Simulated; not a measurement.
# Ta4Se8Ga, r2SCAN: a self-consistent calculation at fixed positions

Program: an electronic-structure code (development build), plane waves with its own PAW datasets. The cell is a slab in vacuum. It was generated, and needn't be a real material.

## Input

Lengths are in Å, energies in eV and positions fractional. Keys for the starting density, mixing and convergence are left out.

```yaml
crystal:
  lattice:
    - [7.183061, 0.0, 0.0]
    - [3.599815, -6.230965, 0.0]
    - [0.0, 0.0, 16.261069]
  atoms:
    - { symbol: Ta, position: [0.884506, 0.901759, 0.315555] }
    - { symbol: Ta, position: [0.473343, 0.877588, 0.311725] }
    - { symbol: Ta, position: [0.889416, 0.479667, 0.313436] }
    - { symbol: Ta, position: [0.723543, 0.779137, 0.161783] }
    - { symbol: Se, position: [0.900296, 0.900194, 0.034093] }
    - { symbol: Se, position: [0.451088, 0.886195, 0.054063] }
    - { symbol: Se, position: [0.893492, 0.480197, 0.045243] }
    - { symbol: Se, position: [0.096427, 0.085775, 0.255342] }
    - { symbol: Se, position: [0.542993, 0.581866, 0.224245] }
    - { symbol: Se, position: [0.151551, 0.550283, 0.220797] }
    - { symbol: Se, position: [0.599057, 0.095278, 0.219845] }
    - { symbol: Se, position: [0.429474, 0.404352, 0.066808] }
    - { symbol: Ga, position: [0.08425, 0.075978, 0.09541] }
kpoints:
  mp_grid: { grid: [3, 3, 1], shift: [0.5, 0.0, 0.0] }
magnetization:
  spin_polarized: false
scf:
  occupations: { method: gaussian, width: 0.1498 }
  lower_state_search: "off"
hamiltonian:
  pseudopotentials: { kind: paw }
  xc: r2scan
basis:
  ecutwfc: 500
```

## Result

- Free energy: -87387.6856 eV per cell, -6722.1297 eV per atom (its zero depends on the PAW datasets)
- Energy extrapolated to zero smearing: -87387.6181 eV per cell
- Valence electrons: 193
- k-points at the start of the run: 5
- Spin: not polarised

Electrons near each atom are the smooth valence density's integral over a sphere (radii in Å: Ta 1.40, Se 1.40, Ga 1.40). The spheres may overlap, only waves up to 11 Å⁻¹ are summed, and the values aren't ionic charges.

| Atom | Electrons |
|---|---|
| Ta 1 | 11.08 |
| Ta 2 | 11.25 |
| Ta 3 | 11.03 |
| Ta 4 | 11.53 |
| Se 5 | 14.88 |
| Se 6 | 15.09 |
| Se 7 | 14.87 |
| Se 8 | 15.30 |
| Se 9 | 15.27 |
| Se 10 | 15.00 |
| Se 11 | 15.58 |
| Se 12 | 14.62 |
| Ga 13 | 11.97 |

Long-wave Fourier components of the smooth valence density, as its integral over the cell times exp(-iG·r), in electrons:

| h k l | d, Å | Re | Im |
|---|---|---|---|
| 0 0 1 | 16.261 | 70.3 | -134 |
| 0 0 2 | 8.130 | -34.3 | -46.6 |
| 0 1 0 | 6.231 | 12.4 | 21.9 |
| 1 1 0 | 6.227 | -15.1 | -8.07 |
| 1 0 0 | 6.220 | 4.61 | 16.4 |
| 0 1 1 | 5.818 | 16.0 | -3.26 |
| 0 1 -1 | 5.818 | -12.7 | 12.9 |
| 1 1 1 | 5.815 | -8.39 | 11.7 |
| 1 1 -1 | 5.815 | 4.13 | -9.20 |
| 1 0 1 | 5.809 | 8.54 | 3.29 |
| 1 0 -1 | 5.809 | -10.4 | 2.93 |
| 0 0 3 | 5.420 | 27.8 | 5.50 |
| 0 1 2 | 4.946 | -1.38 | -0.06 |
| 0 1 -2 | 4.946 | 0.10 | -5.31 |

This state isn't known to be the ground state.
